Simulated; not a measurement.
# Li2MnTeO6, PBE +U: a self-consistent calculation at fixed positions

Program: an electronic-structure code (development build), plane waves with its own PAW datasets. The cell is a known structure type with other elements put in, at an estimated volume. It was generated, and needn't be a real material.

## Input

Lengths are in Å, energies in eV and positions fractional. Keys for the starting density, mixing and convergence are left out.

```yaml
crystal:
  lattice:
    - [5.134892, 0.0, 0.0]
    - [-2.567446, 4.446954, 0.0]
    - [-2.567446, 1.482318, 4.582554]
  atoms:
    - { symbol: Li, position: [0.29, 0.71, 0.87] }
    - { symbol: Li, position: [0.76, 0.24, 0.28] }
    - { symbol: Mn, position: [0.993, 0.007, 0.979] }
    - { symbol: Te, position: [0.5, 0.5, 0.5] }
    - { symbol: O, position: [0.126, 0.278, 0.231] }
    - { symbol: O, position: [0.722, 0.617, 0.231] }
    - { symbol: O, position: [0.383, 0.874, 0.231] }
    - { symbol: O, position: [0.228, 0.386, 0.728] }
    - { symbol: O, position: [0.614, 0.114, 0.728] }
    - { symbol: O, position: [0.886, 0.772, 0.728] }
kpoints:
  mp_grid: { grid: [4, 4, 4], shift: [0.0, 0.0, 0.5] }
magnetization:
  spin_polarized: true
scf:
  occupations: { method: fermi_dirac }
hamiltonian:
  pseudopotentials: { kind: paw }
  xc: pbe
  hubbard:
    projectors: all-electron-ortho-atomic
    sites:
      - { species: Mn, l: d, u_eff: 4.24 }
      - { species: O, l: p, u_eff: 0.0 }
    v: [{ species: [Mn, O], l: [d, p], v: 0.31, r_cut: 2.345 }]
basis:
  ecutwfc: 420
```

## Result

- Free energy: -14690.2487 eV per cell, -1469.0249 eV per atom (its zero depends on the PAW datasets)
- Energy extrapolated to zero smearing: -14690.2442 eV per cell
- Valence electrons: 73
- k-points at the start of the run: 32 (the crystal's symmetry wasn't imposed)
- Spin: collinear
- Total spin moment of the cell: about 3.0 μB

Electrons near each atom are the smooth valence density's integral over a sphere (radii in Å: Li 1.40, Mn 1.40, Te 1.40, O 0.95). The spheres may overlap, only waves up to 11 Å⁻¹ are summed, and the values aren't ionic charges. The spin moments are the program's own, from other spheres that don't overlap.

| Atom | Electrons | Spin moment, μB |
|---|---|---|
| Li 1 | 3.50 | 0.00 |
| Li 2 | 3.53 | 0.00 |
| Mn 3 | 14.76 | 3.02 |
| Te 4 | 14.84 | 0.01 |
| O 5 | 5.69 | -0.09 |
| O 6 | 5.69 | -0.09 |
| O 7 | 5.69 | -0.09 |
| O 8 | 5.68 | -0.07 |
| O 9 | 5.68 | -0.07 |
| O 10 | 5.68 | -0.07 |

Long-wave Fourier components of the smooth valence density, as its integral over the cell times exp(-iG·r), in electrons:

| h k l | d, Å | Re | Im |
|---|---|---|---|
| 0 0 1 | 4.583 | 1.01 | 0.93 |
| 0 1 0 | 4.231 | -0.38 | -0.16 |
| 1 0 0 | 4.231 | -0.38 | 0.16 |
| 1 -1 -1 | 4.231 | -0.38 | -0.16 |
| 0 1 1 | 3.734 | 21.3 | 4.49 |
| 1 0 -1 | 3.734 | 21.3 | -4.49 |
| 1 -1 0 | 3.734 | 21.3 | 4.49 |
| 0 1 -1 | 2.719 | 17.2 | -0.78 |
| 1 0 1 | 2.719 | 17.2 | 0.78 |
| 1 -1 -2 | 2.719 | 17.2 | -0.78 |
| 1 1 0 | 2.567 | 9.26 | 0.29 |
| 1 -2 -1 | 2.567 | 9.26 | 0.29 |
| 2 -1 -1 | 2.567 | 9.26 | -0.29 |
| 0 1 2 | 2.339 | 0.36 | 2.75 |

This state isn't known to be the ground state.
